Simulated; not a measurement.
# Ga6Rb4, a composed functional: a self-consistent calculation at fixed positions

Program: an electronic-structure code (development build), plane waves with its own PAW datasets. The cell is a known structure type with other elements put in, then strained and with its atoms displaced. It was generated, and needn't be a real material.

## Input

Lengths are in Å, energies in eV and positions fractional. Keys for the starting density, mixing and convergence are left out.

```yaml
crystal:
  lattice:
    - [3.706895, 5.050437, -0.003609]
    - [3.718457, -5.058982, -0.025567]
    - [0.029271, -0.016281, -7.437298]
  atoms:
    - { symbol: Ga, position: [0.040099, 0.370686, 0.994281] }
    - { symbol: Ga, position: [0.940248, 0.611371, 0.493432] }
    - { symbol: Ga, position: [0.597632, 0.904127, 0.999372] }
    - { symbol: Ga, position: [0.401314, 0.115657, 0.484265] }
    - { symbol: Rb, position: [0.599294, 0.405541, 0.134351] }
    - { symbol: Rb, position: [0.404671, 0.560229, 0.661849] }
    - { symbol: Rb, position: [0.112723, 0.913683, 0.868488] }
    - { symbol: Rb, position: [0.903187, 0.095457, 0.389043] }
    - { symbol: Ga, position: [0.809145, 0.206585, 0.824858] }
    - { symbol: Ga, position: [0.18436, 0.771495, 0.337474] }
kpoints:
  mp_grid: { grid: [3, 3, 3], shift: [0.5, 0.0, 0.5] }
magnetization:
  spin_polarized: false
scf:
  occupations: { method: cold, width: 0.0201 }
  lower_state_search: "off"
hamiltonian:
  pseudopotentials: { kind: paw }
  xc: { exchange: r2scan, correlation: pbe }
basis:
  ecutwfc: 500
```

## Result

- Free energy: -35840.3641 eV per cell, -3584.0364 eV per atom (its zero depends on the PAW datasets)
- Energy extrapolated to zero smearing: -35840.3645 eV per cell
- Valence electrons: 114
- k-points at the start of the run: 14
- Spin: not polarised

Electrons near each atom are the smooth valence density's integral over a sphere (radii in Å: Ga 1.40, Rb 1.40). The spheres may overlap, only waves up to 11 Å⁻¹ are summed, and the values aren't ionic charges.

| Atom | Electrons |
|---|---|
| Ga 1 | 12.32 |
| Ga 2 | 12.36 |
| Ga 3 | 11.88 |
| Ga 4 | 11.85 |
| Rb 5 | 7.56 |
| Rb 6 | 7.55 |
| Rb 7 | 7.55 |
| Rb 8 | 7.56 |
| Ga 9 | 12.51 |
| Ga 10 | 12.49 |

Long-wave Fourier components of the smooth valence density, as the integral over the cell of the density times exp(-iG·r), in electrons:

| h k l | d, Å | Re | Im |
|---|---|---|---|
| 0 0 1 | 7.437 | -0.41 | 0.77 |
| 0 1 0 | 5.991 | 5.48 | -3.43 |
| 1 0 0 | 5.978 | 11.8 | 1.08 |
| 1 -1 0 | 5.055 | -25.6 | -0.34 |
| 0 1 1 | 4.686 | 11.1 | -10.5 |
| 1 0 1 | 4.668 | -8.77 | 14.8 |
| 1 0 -1 | 4.651 | 5.74 | 14.4 |
| 0 1 -1 | 4.645 | -7.86 | -11.0 |
| 1 -1 -1 | 4.189 | 11.5 | 29.0 |
| 1 -1 1 | 4.172 | -14.1 | 32.3 |
| 0 0 2 | 3.719 | 27.0 | 21.3 |
| 1 1 0 | 3.713 | 2.47 | 1.02 |
| 1 1 1 | 3.332 | 3.82 | -9.72 |
| 1 1 -1 | 3.311 | -2.55 | -14.5 |

This state isn't known to be the ground state.
